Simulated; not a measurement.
# Co2Pr2Al, PBE: a self-consistent calculation at fixed positions

Program: an electronic-structure code (development build), plane waves with its own PAW datasets. The cell is strained, with displaced atoms. It was generated, and needn't be a real material.

## Input

Lengths are in Å, energies in eV and positions fractional. Keys for the starting density, mixing and convergence are left out.

```yaml
crystal:
  lattice:
    - [0.041813, 5.456443, 0.063308]
    - [4.13477, 0.031205, -0.030153]
    - [2.119973, 2.694182, -4.278984]
  atoms:
    - { symbol: Co, position: [0.708775, 0.493559, 0.015326] }
    - { symbol: Co, position: [0.251887, 0.515578, 0.017109] }
    - { symbol: Pr, position: [0.297983, 0.776418, 0.417591] }
    - { symbol: Pr, position: [0.704802, 0.220244, 0.568878] }
    - { symbol: Al, position: [0.019159, 0.998324, 0.012342] }
kpoints:
  mp_grid: { grid: [4, 5, 4], shift: [0.5, 0.0, 0.0] }
magnetization:
  spin_polarized: false
scf:
  occupations: { method: gaussian, width: 0.0389 }
  lower_state_search: "off"
hamiltonian:
  pseudopotentials: { kind: paw }
  xc: pbe
basis:
  ecutwfc: 420
```

## Result

- Free energy: -24659.2316 eV per cell, -4931.8463 eV per atom (its zero depends on the PAW datasets)
- Energy extrapolated to zero smearing: -24659.2228 eV per cell
- Valence electrons: 63
- k-points at the start of the run: 40
- Spin: not polarised

Electrons near each atom are the smooth valence density's integral over a sphere (radii in Å: Co 1.39, Pr 1.40, Al 1.40). The spheres may overlap, only waves up to 11 Å⁻¹ are summed, and the values aren't ionic charges.

| Atom | Electrons |
|---|---|
| Co 1 | 16.64 |
| Co 2 | 16.78 |
| Pr 3 | 10.52 |
| Pr 4 | 10.54 |
| Al 5 | 2.31 |

Long-wave Fourier components of the smooth valence density, as the integral over the cell of the density times exp(-iG·r), in electrons:

| h k l | d, Å | Re | Im |
|---|---|---|---|
| 1 0 0 | 4.654 | -7.53 | -0.66 |
| 1 0 1 | 4.557 | -5.80 | -0.53 |
| 0 0 1 | 4.294 | 15.7 | -3.75 |
| 0 1 1 | 3.747 | -22.2 | 3.80 |
| 0 1 0 | 3.704 | -24.1 | 0.84 |
| 1 1 1 | 3.320 | -6.45 | -0.76 |
| 1 -1 0 | 3.271 | -10.0 | 0.39 |
| 2 0 1 | 2.727 | -12.9 | -3.23 |
| 1 -1 -1 | 2.635 | 9.07 | -0.12 |
| 1 1 0 | 2.629 | 13.0 | 0.44 |
| 1 1 2 | 2.624 | 13.1 | 0.08 |
| 1 -1 1 | 2.570 | 9.87 | 0.24 |
| 1 0 -1 | 2.560 | 3.19 | -0.99 |
| 1 0 2 | 2.511 | 1.85 | 0.61 |

This state isn't known to be the ground state. Spin polarisation was switched off, and a magnetic state may lie much lower.
